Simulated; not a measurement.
# PtAl2, PBE with spin-orbit coupling: a self-consistent calculation at fixed positions

Program: an electronic-structure code (development build), plane waves with its own PAW datasets. The cell matches entry 9009032 of the Crystallography Open Database, at 0.988 times its volume per atom.

## Input

Lengths are in Å, energies in eV and positions fractional. Keys for the starting density, mixing and convergence are left out.

```yaml
crystal:
  lattice:
    - [0.0, 2.943196, 2.943196]
    - [2.943196, 0.0, 2.943196]
    - [2.943196, 2.943196, 0.0]
  atoms:
    - { symbol: Pt, position: [0.0, 0.0, 0.0] }
    - { symbol: Al, position: [0.25, 0.25, 0.25] }
    - { symbol: Al, position: [0.75, 0.75, 0.75] }
kpoints:
  mp_grid: { grid: [5, 5, 5], shift: [0.0, 0.0, 0.0] }
magnetization:
  noncollinear: true
  spin_orbit: true
scf:
  occupations: { method: fermi_dirac, width: 0.033 }
hamiltonian:
  pseudopotentials: { kind: paw_fr }
  xc: pbe
basis:
  ecutwfc: 420
```

## Result

- Free energy: -13635.2254 eV per cell, -4545.0751 eV per atom (its zero depends on the PAW datasets)
- Energy extrapolated to zero smearing: -13635.2210 eV per cell
- Valence electrons: 24
- k-points at the start of the run: 10
- Spin: spinor wavefunctions, with every site's spin moment under 0.01 μB

Electrons near each atom are the smooth valence density's integral over a sphere (radii in Å: Pt 1.40, Al 1.40). The spheres may overlap, only waves up to 11 Å⁻¹ are summed, and the values aren't ionic charges.

| Atom | Electrons |
|---|---|
| Pt 1 | 17.36 |
| Al 2 | 2.34 |
| Al 3 | 2.34 |

Long-wave Fourier components of the smooth valence density, as its integral over the cell times exp(-iG·r), in electrons:

| h k l | d, Å | Re | Im |
|---|---|---|---|
| 0 0 1 | 3.398 | 12.1 | 0.00 |
| 0 1 0 | 3.398 | 12.1 | 0.00 |
| 1 0 0 | 3.398 | 12.1 | 0.00 |
| 1 1 1 | 3.398 | 12.1 | 0.00 |
| 0 1 1 | 2.943 | 9.77 | 0.00 |
| 1 0 1 | 2.943 | 9.77 | 0.00 |
| 1 1 0 | 2.943 | 9.77 | 0.00 |
| 0 1 -1 | 2.081 | 6.53 | 0.00 |
| 1 0 -1 | 2.081 | 6.53 | 0.00 |
| 1 1 2 | 2.081 | 6.53 | 0.00 |
| 1 2 1 | 2.081 | 6.53 | 0.00 |
| 1 -1 0 | 2.081 | 6.53 | 0.00 |
| 2 1 1 | 2.081 | 6.53 | 0.00 |
| 1 1 -1 | 1.775 | 4.92 | 0.00 |

This state isn't known to be the ground state.
